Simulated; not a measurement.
# O6Cr2, a composed functional: a self-consistent calculation at fixed positions

Program: an electronic-structure code (development build), plane waves with its own PAW datasets. The cell is strained, with displaced atoms. It was generated, and needn't be a real material.

## Input

Lengths are in Å, energies in eV and positions fractional. Keys for the starting density, mixing and convergence are left out.

```yaml
crystal:
  lattice:
    - [2.44922473, 4.35614272, -0.03409209]
    - [2.53979284, -4.40682996, -0.00801138]
    - [0.05049077, 0.01750398, -6.00067768]
  atoms:
    - { symbol: O, position: [0.14312228, 0.45619028, 0.75263147] }
    - { symbol: O, position: [0.46262857, 0.14989407, 0.25550132] }
    - { symbol: Cr, position: [0.90140096, 0.10272569, 0.75463006] }
    - { symbol: Cr, position: [0.10337165, 0.91033861, 0.25743294] }
    - { symbol: O, position: [0.88902819, 0.88298147, 0.00099798] }
    - { symbol: O, position: [0.88937654, 0.88454767, 0.49452682] }
    - { symbol: O, position: [0.66312403, 0.20950892, 0.75203316] }
    - { symbol: O, position: [0.21064939, 0.65864628, 0.24951772] }
kpoints:
  mp_grid: { grid: [3, 3, 2], shift: [0, 0, 0] }
magnetization:
  spin_polarized: false
scf:
  occupations: { method: fermi_dirac }
hamiltonian:
  pseudopotentials: { kind: paw }
  xc:
    exchange: pbe
    correlation: pbe
    exx: { coeff: 0.164, omega: 0.197 }
basis:
  ecutwfc: 420
```

## Result

The hybrid ran on the mesh above. Its free energy and density were then corrected to a 4×4×3 mesh, by adding the change that a PBE run showed between the two meshes.

- Free energy: -10150.9440 eV per cell, -1268.8680 eV per atom (its zero depends on the PAW datasets)
- Valence electrons: 64
- k-points at the start of the run: 10
- Spin: not polarised

Electrons near each atom are the smooth valence density's integral over a sphere (radii in Å: O 0.95, Cr 1.40). The spheres may overlap, only waves up to 11 Å⁻¹ are summed, and the values aren't ionic charges.

| Atom | Electrons |
|---|---|
| O 1 | 5.66 |
| O 2 | 5.67 |
| Cr 3 | 16.19 |
| Cr 4 | 16.20 |
| O 5 | 5.66 |
| O 6 | 5.70 |
| O 7 | 5.72 |
| O 8 | 5.60 |

Long-wave Fourier components of the smooth valence density, as its integral over the cell times exp(-iG·r), in electrons:

| h k l | d, Å | Re | Im |
|---|---|---|---|
| 0 0 1 | 6.000 | -0.21 | -0.29 |
| 1 -1 0 | 4.381 | 3.67 | -0.02 |
| 0 1 0 | 4.373 | 22.3 | 0.02 |
| 1 0 0 | 4.297 | 22.3 | 0.55 |
| 0 1 1 | 3.554 | 17.3 | -4.60 |
| 1 -1 1 | 3.549 | -25.0 | 0.18 |
| 1 -1 -1 | 3.528 | 24.7 | 1.62 |
| 1 0 1 | 3.523 | -17.8 | 4.54 |
| 0 1 -1 | 3.514 | -17.9 | 3.95 |
| 1 0 -1 | 3.465 | 17.7 | -3.56 |
| 0 0 2 | 3.000 | -26.8 | 2.21 |
| 1 -2 0 | 2.543 | 6.72 | -14.2 |
| 2 -1 0 | 2.498 | 6.63 | 12.9 |
| 1 1 0 | 2.494 | 16.3 | 16.9 |

This state isn't known to be the ground state.
